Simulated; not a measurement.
# Tl2Fe2Se4, LDA +U with spin-orbit coupling: a self-consistent calculation at fixed positions

Program: an electronic-structure code (development build), plane waves with its own PAW datasets. The cell is a known structure type with other elements put in, at an estimated volume. It was generated, and needn't be a real material.

## Input

Lengths are in Å, energies in eV and positions fractional. Keys for the starting density, mixing and convergence are left out.

```yaml
crystal:
  lattice:
    - [0.0, 5.533018, 0.0]
    - [6.073839, -2.766509, 0.0]
    - [2.853144, 2.766509, -6.344073]
  atoms:
    - { symbol: Tl, position: [0.034, 0.709, 0.641] }
    - { symbol: Tl, position: [0.966, 0.291, 0.359] }
    - { symbol: Fe, position: [0.254, 0.0, 0.0], spin: 4, spin_axis: [0.38113, 0.36955, -0.84745] }
    - { symbol: Fe, position: [0.746, 0.0, 0.0], spin: 4, spin_axis: [0.38113, 0.36955, -0.84745] }
    - { symbol: Se, position: [0.259, 0.219, 0.701] }
    - { symbol: Se, position: [0.741, 0.781, 0.299] }
    - { symbol: Se, position: [0.416, 0.74, 0.908] }
    - { symbol: Se, position: [0.584, 0.26, 0.092] }
kpoints:
  mp_grid: { grid: [4, 3, 3], shift: [0.0, 0.0, 0.0] }
magnetization:
  noncollinear: true
  spin_orbit: true
scf:
  occupations: { method: fermi_dirac }
hamiltonian:
  pseudopotentials: { kind: paw_fr }
  xc: lda
  hubbard:
    projectors: all-electron-ortho-atomic
    sites: [{ species: Fe, l: d, u_eff: 3.05 }]
basis:
  ecutwfc: 420
```

## Result

- Free energy: -52732.8772 eV per cell, -6591.6096 eV per atom (its zero depends on the PAW datasets)
- Energy extrapolated to zero smearing: -52732.8714 eV per cell
- Valence electrons: 122
- k-points at the start of the run: 36 (the crystal's symmetry wasn't imposed)
- Spin: spinor wavefunctions
- Total spin moment of the cell: about (0.0, 0.0, 0.0) μB

Electrons near each atom are the smooth valence density's integral over a sphere (radii in Å: Tl 1.40, Fe 1.40, Se 1.40). The spheres may overlap, only waves up to 11 Å⁻¹ are summed, and the values aren't ionic charges. The spin moments are the program's own, under a smooth weight round each atom that overlaps its neighbours', so an atom can show some of a neighbour's spin and they needn't add up to the total.

| Atom | Electrons | Spin moment (x, y, z), μB |
|---|---|---|
| Tl 1 | 11.13 | 0.00, 0.00, 0.00 |
| Tl 2 | 11.13 | 0.00, 0.00, 0.00 |
| Fe 3 | 15.57 | 2.57, -0.10, 1.78 |
| Fe 4 | 15.57 | -2.57, 0.10, -1.78 |
| Se 5 | 14.97 | 0.00, 0.00, 0.00 |
| Se 6 | 14.97 | 0.00, 0.00, 0.00 |
| Se 7 | 15.02 | 0.00, 0.00, 0.00 |
| Se 8 | 15.02 | 0.00, 0.00, 0.00 |

Eigenvalues of the Hubbard occupation matrices (spin and orbital together):

- Fe 3 3d: 0.17 0.22 0.34 0.41 0.43 0.97 0.98 0.98 0.98 0.99
- Fe 4 3d: 0.17 0.22 0.34 0.41 0.43 0.97 0.98 0.98 0.98 0.99

Long-wave Fourier components of the smooth valence density, as its integral over the cell times exp(-iG·r), in electrons:

| h k l | d, Å | Re | Im |
|---|---|---|---|
| 0 0 1 | 6.344 | 30.8 | 0.00 |
| 0 1 0 | 5.539 | 26.8 | 0.00 |
| 0 1 1 | 5.416 | 23.9 | 0.00 |
| 1 0 1 | 4.927 | 4.50 | 0.00 |
| 1 -1 0 | 4.927 | 4.50 | 0.00 |
| 1 0 0 | 4.349 | -6.64 | 0.00 |
| 1 -1 1 | 4.349 | -6.64 | 0.00 |
| 1 0 2 | 3.553 | -17.1 | 0.00 |
| 1 -1 -1 | 3.553 | -17.1 | 0.00 |
| 0 1 -1 | 3.518 | 27.0 | 0.00 |
| 0 1 2 | 3.424 | 0.74 | 0.00 |
| 1 1 1 | 3.250 | 19.2 | 0.00 |
| 1 -2 0 | 3.250 | 19.2 | 0.00 |
| 0 0 2 | 3.172 | 11.0 | 0.00 |

This state isn't known to be the ground state.
